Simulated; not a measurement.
# Mn2Rb2S4, r2SCAN: a self-consistent calculation at fixed positions

Program: an electronic-structure code (development build), plane waves with its own PAW datasets. The cell is a known structure type with other elements put in, at an estimated volume. It was generated, and needn't be a real material.

## Input

Lengths are in Å, energies in eV and positions fractional. Keys for the starting density, mixing and convergence are left out.

```yaml
crystal:
  lattice:
    - [3.6679011, 5.92813273, 0.0]
    - [3.6679011, -5.92813273, 0.0]
    - [2.09549493, 0.0, -5.13486845]
  atoms:
    - { symbol: Mn, position: [0.0, 0.0, 0.75], spin: 4.5 }
    - { symbol: Mn, position: [0.0, 0.0, 0.25], spin: -4.5 }
    - { symbol: Rb, position: [0.354, 0.646, 0.75] }
    - { symbol: Rb, position: [0.646, 0.354, 0.25] }
    - { symbol: S, position: [0.299, 0.079, 0.93] }
    - { symbol: S, position: [0.921, 0.701, 0.57] }
    - { symbol: S, position: [0.701, 0.921, 0.07] }
    - { symbol: S, position: [0.079, 0.299, 0.43] }
kpoints:
  mp_grid: { grid: [3, 3, 4], shift: [0.0, 0.0, 0.5] }
magnetization:
  spin_polarized: true
scf:
  occupations: { method: fermi_dirac }
hamiltonian:
  pseudopotentials: { kind: paw }
  xc: r2scan
basis:
  ecutwfc: 500
```

## Result

- Free energy: -17995.8725 eV per cell, -2249.4841 eV per atom (its zero depends on the PAW datasets)
- Energy extrapolated to zero smearing: -17995.7673 eV per cell
- Valence electrons: 72
- k-points at the start of the run: 12
- Spin: collinear
- Total spin moment of the cell: about 0.0 μB

Electrons near each atom are the smooth valence density's integral over a sphere (radii in Å: Mn 1.40, Rb 1.40, S 1.32). The spheres may overlap, only waves up to 11 Å⁻¹ are summed, and the values aren't ionic charges. The spin moments are the program's own, from other spheres that don't overlap.

| Atom | Electrons | Spin moment, μB |
|---|---|---|
| Mn 1 | 14.59 | 3.24 |
| Mn 2 | 14.59 | -3.24 |
| Rb 3 | 7.45 | 0.00 |
| Rb 4 | 7.45 | 0.00 |
| S 5 | 5.36 | 0.02 |
| S 6 | 5.36 | 0.02 |
| S 7 | 5.36 | -0.02 |
| S 8 | 5.36 | -0.02 |

Long-wave Fourier components of the smooth valence density, as its integral over the cell times exp(-iG·r), in electrons:

| h k l | d, Å | Re | Im |
|---|---|---|---|
| 1 -1 0 | 5.928 | 26.8 | 0.00 |
| 1 0 0 | 5.894 | 23.8 | 0.00 |
| 0 1 0 | 5.894 | 23.8 | 0.00 |
| 1 0 1 | 4.711 | 2.20 | 0.00 |
| 0 1 1 | 4.711 | -2.20 | 0.00 |
| 1 -1 1 | 3.881 | -4.26 | 0.00 |
| 1 -1 -1 | 3.881 | 4.26 | 0.00 |
| 2 -1 0 | 3.416 | 28.7 | 0.00 |
| 1 -2 0 | 3.416 | 28.7 | 0.00 |
| 1 1 0 | 3.396 | 22.6 | 0.00 |
| 0 1 -1 | 3.364 | 15.6 | 0.00 |
| 1 0 -1 | 3.364 | -15.6 | 0.00 |
| 2 -1 1 | 3.132 | -3.45 | 0.00 |
| 1 -2 -1 | 3.132 | 3.45 | 0.00 |

This state isn't known to be the ground state.
